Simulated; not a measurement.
# V12P4, a composed functional: a self-consistent calculation at fixed positions

Program: an electronic-structure code (development build), plane waves with its own PAW datasets. The cell is a known structure type with other elements put in, at an estimated volume. It was generated, and needn't be a real material.

## Input

Lengths are in Å, energies in eV and positions fractional. Keys for the starting density, mixing and convergence are left out.

```yaml
crystal:
  lattice:
    - [5.813974, 0.0, 0.0]
    - [0.0, 7.249211, 0.0]
    - [0.0, 0.0, 5.030144]
  atoms:
    - { symbol: V, position: [0.0264, 0.25, 0.87] }
    - { symbol: V, position: [0.4736, 0.75, 0.37] }
    - { symbol: V, position: [0.5264, 0.25, 0.63] }
    - { symbol: V, position: [0.9736, 0.75, 0.13] }
    - { symbol: P, position: [0.8834, 0.25, 0.455] }
    - { symbol: P, position: [0.6166, 0.75, 0.955] }
    - { symbol: P, position: [0.3834, 0.25, 0.045] }
    - { symbol: P, position: [0.1166, 0.75, 0.545] }
    - { symbol: V, position: [0.1763, 0.0636, 0.3373] }
    - { symbol: V, position: [0.3237, 0.9364, 0.8373] }
    - { symbol: V, position: [0.6763, 0.4364, 0.1627] }
    - { symbol: V, position: [0.8237, 0.5636, 0.6627] }
    - { symbol: V, position: [0.8237, 0.9364, 0.6627] }
    - { symbol: V, position: [0.6763, 0.0636, 0.1627] }
    - { symbol: V, position: [0.3237, 0.5636, 0.8373] }
    - { symbol: V, position: [0.1763, 0.4364, 0.3373] }
kpoints:
  mp_grid: { grid: [3, 3, 4], shift: [0.5, 0.0, 0.5] }
magnetization:
  spin_polarized: false
scf:
  occupations: { method: fermi_dirac }
  lower_state_search: "off"
hamiltonian:
  pseudopotentials: { kind: paw }
  xc: { exchange: { rpbe: 0.26, rpw86: 0.74 }, correlation: lyp }
basis:
  ecutwfc: 420
```

## Result

- Free energy: -38238.0412 eV per cell, -2389.8776 eV per atom (its zero depends on the PAW datasets)
- Energy extrapolated to zero smearing: -38237.7534 eV per cell
- Valence electrons: 176
- k-points at the start of the run: 8
- Spin: not polarised

Electrons near each atom are the smooth valence density's integral over a sphere (radii in Å: V 1.40, P 1.39). The spheres may overlap, only waves up to 11 Å⁻¹ are summed, and the values aren't ionic charges.

| Atom | Electrons |
|---|---|
| V 1 | 12.50 |
| V 2 | 12.50 |
| V 3 | 12.50 |
| V 4 | 12.50 |
| P 5 | 5.68 |
| P 6 | 5.68 |
| P 7 | 5.68 |
| P 8 | 5.68 |
| V 9 | 12.59 |
| V 10 | 12.59 |
| V 11 | 12.59 |
| V 12 | 12.59 |
| V 13 | 12.59 |
| V 14 | 12.59 |
| V 15 | 12.59 |
| V 16 | 12.59 |

Long-wave Fourier components of the smooth valence density, as its integral over the cell times exp(-iG·r), in electrons:

| h k l | d, Å | Re | Im |
|---|---|---|---|
| 0 1 1 | 4.133 | -0.66 | 0.00 |
| 0 1 -1 | 4.133 | 0.66 | 0.00 |
| 1 0 1 | 3.804 | 0.38 | 0.00 |
| 1 0 -1 | 3.804 | 0.38 | 0.00 |
| 0 2 0 | 3.625 | 4.89 | 0.00 |
| 1 1 1 | 3.368 | 3.27 | 0.00 |
| 1 1 -1 | 3.368 | 3.27 | 0.00 |
| 1 -1 1 | 3.368 | -3.27 | 0.00 |
| 1 -1 -1 | 3.368 | -3.27 | 0.00 |
| 2 0 0 | 2.907 | -7.75 | 0.00 |
| 2 1 0 | 2.698 | -23.7 | 0.00 |
| 2 -1 0 | 2.698 | 23.7 | 0.00 |
| 1 2 1 | 2.624 | -26.1 | 0.00 |
| 1 2 -1 | 2.624 | -26.1 | 0.00 |

This state isn't known to be the ground state.
